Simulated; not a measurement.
# PbBr6Cl2, a composed functional: a self-consistent calculation at fixed positions

Program: an electronic-structure code (development build), plane waves with its own PAW datasets. The cell is a known structure type with other elements put in, then strained and with its atoms displaced. It was generated, and needn't be a real material.

## Input

Lengths are in Å, energies in eV and positions fractional. Keys for the starting density, mixing and convergence are left out.

```yaml
crystal:
  lattice:
    - [0.065408, 5.303053, 5.12233]
    - [5.116242, 0.129426, 5.058312]
    - [5.32085, 5.443643, -0.075181]
  atoms:
    - { symbol: Pb, position: [0.998663, 0.99626, 0.023851] }
    - { symbol: Br, position: [0.756283, 0.245143, 0.231747] }
    - { symbol: Br, position: [0.23897, 0.750797, 0.24875] }
    - { symbol: Br, position: [0.261597, 0.74656, 0.744] }
    - { symbol: Br, position: [0.77667, 0.245027, 0.72455] }
    - { symbol: Br, position: [0.206106, 0.230243, 0.808231] }
    - { symbol: Br, position: [0.741141, 0.754373, 0.252878] }
    - { symbol: Cl, position: [0.278077, 0.247657, 0.238031] }
    - { symbol: Cl, position: [0.778272, 0.725903, 0.729099] }
kpoints:
  mp_grid: { grid: [2, 2, 2], shift: [0, 0, 0] }
magnetization:
  spin_polarized: false
scf:
  occupations: { method: fermi_dirac }
hamiltonian:
  pseudopotentials: { kind: paw }
  xc:
    exchange: pbe
    correlation: pbe
    exx: { coeff: 0.11, omega: 0.298 }
basis:
  ecutwfc: 420
```

## Result

The hybrid ran on the mesh above. Its free energy and density were then corrected to a 3×3×3 mesh, by adding the change that a PBE run showed between the two meshes.

- Free energy: -30766.7899 eV per cell, -3418.5322 eV per atom (its zero depends on the PAW datasets)
- Valence electrons: 70
- k-points at the start of the run: 8
- Spin: not polarised

Electrons near each atom are the smooth valence density's integral over a sphere (radii in Å: Pb 1.40, Br 1.40, Cl 1.28). The spheres may overlap, only waves up to 11 Å⁻¹ are summed, and the values aren't ionic charges.

| Atom | Electrons |
|---|---|
| Pb 1 | 12.41 |
| Br 2 | 6.11 |
| Br 3 | 6.02 |
| Br 4 | 5.87 |
| Br 5 | 5.85 |
| Br 6 | 6.20 |
| Br 7 | 5.95 |
| Cl 8 | 5.91 |
| Cl 9 | 5.91 |

Long-wave Fourier components of the smooth valence density, as its integral over the cell times exp(-iG·r), in electrons:

| h k l | d, Å | Re | Im |
|---|---|---|---|
| 0 0 1 | 6.171 | 12.7 | -2.19 |
| 1 1 1 | 6.051 | 13.7 | -1.31 |
| 1 0 0 | 5.958 | 13.8 | 0.25 |
| 0 1 0 | 5.858 | 11.7 | 0.24 |
| 1 0 1 | 5.303 | 9.88 | -1.16 |
| 0 1 1 | 5.179 | 9.79 | -4.94 |
| 1 1 0 | 5.127 | 10.2 | -1.44 |
| 1 1 2 | 3.804 | 9.55 | -4.75 |
| 1 0 -1 | 3.694 | 10.0 | -3.56 |
| 0 1 -1 | 3.688 | 10.2 | -0.25 |
| 2 1 1 | 3.684 | 9.96 | -3.96 |
| 1 -1 0 | 3.614 | 9.54 | -0.41 |
| 1 2 1 | 3.595 | 9.64 | -0.71 |
| 1 0 2 | 3.237 | 10.3 | -2.46 |

This state isn't known to be the ground state.
